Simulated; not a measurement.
# O5NBa2MoCo, PBE: a self-consistent calculation at fixed positions

Program: an electronic-structure code (development build), plane waves with its own PAW datasets. The cell is a crystal's, with a point defect. It was generated, and needn't be a real material.

## Input

Lengths are in Å, energies in eV and positions fractional. Keys for the starting density, mixing and convergence are left out.

```yaml
crystal:
  lattice:
    - [0.070537, 4.116801, 4.03646]
    - [4.144487, 0.040641, 4.066356]
    - [4.118854, 4.121065, 0.066274]
  atoms:
    - { symbol: O, position: [0.742139, 0.262963, 0.268524] }
    - { symbol: "N", position: [0.247087, 0.739227, 0.268941] }
    - { symbol: O, position: [0.261581, 0.738416, 0.736582] }
    - { symbol: O, position: [0.731985, 0.265004, 0.739438] }
    - { symbol: O, position: [0.258116, 0.257541, 0.74596] }
    - { symbol: O, position: [0.746041, 0.739853, 0.252901] }
    - { symbol: Ba, position: [0.253868, 0.247032, 0.25006] }
    - { symbol: Ba, position: [0.754176, 0.74347, 0.748073] }
    - { symbol: Mo, position: [0.505257, 0.507499, 0.493206] }
    - { symbol: Co, position: [0.994686, 0.016972, 0.98717] }
kpoints:
  mp_grid: { grid: [4, 4, 4], shift: [0.5, 0.0, 0.0] }
magnetization:
  spin_polarized: false
scf:
  occupations: { method: fermi_dirac }
hamiltonian:
  pseudopotentials: { kind: paw }
  xc: pbe
basis:
  ecutwfc: 420
```

## Result

- Free energy: -25207.3582 eV per cell, -2520.7358 eV per atom (its zero depends on the PAW datasets)
- Energy extrapolated to zero smearing: -25207.2762 eV per cell
- Valence electrons: 86
- k-points at the start of the run: 32
- Spin: not polarised

Electrons near each atom are the smooth valence density's integral over a sphere (radii in Å: O 0.95, N 1.02, Ba 1.40, Mo 1.40, Co 1.39). The spheres may overlap, only waves up to 11 Å⁻¹ are summed, and the values aren't ionic charges.

| Atom | Electrons |
|---|---|
| O 1 | 5.68 |
| N 2 | 4.74 |
| O 3 | 5.67 |
| O 4 | 5.69 |
| O 5 | 5.66 |
| O 6 | 5.69 |
| Ba 7 | 7.40 |
| Ba 8 | 7.41 |
| Mo 9 | 13.59 |
| Co 10 | 16.48 |

Long-wave Fourier components of the smooth valence density, as its integral over the cell times exp(-iG·r), in electrons:

| h k l | d, Å | Re | Im |
|---|---|---|---|
| 1 1 1 | 4.769 | 1.75 | 1.50 |
| 0 1 0 | 4.706 | 1.76 | -2.06 |
| 0 0 1 | 4.665 | 1.92 | 1.79 |
| 1 0 0 | 4.660 | 2.64 | 1.78 |
| 1 0 1 | 4.098 | 24.3 | 1.03 |
| 0 1 1 | 4.095 | 22.4 | -0.82 |
| 1 1 0 | 4.017 | 22.2 | -1.51 |
| 1 1 2 | 2.913 | 18.5 | 1.53 |
| 1 2 1 | 2.902 | 16.2 | -1.25 |
| 2 1 1 | 2.881 | 18.1 | -1.17 |
| 1 -1 0 | 2.881 | 18.1 | 0.62 |
| 0 1 -1 | 2.856 | 17.7 | -2.65 |
| 1 0 -1 | 2.835 | 15.7 | -0.56 |
| 1 2 2 | 2.491 | 6.01 | 0.97 |

This state isn't known to be the ground state.
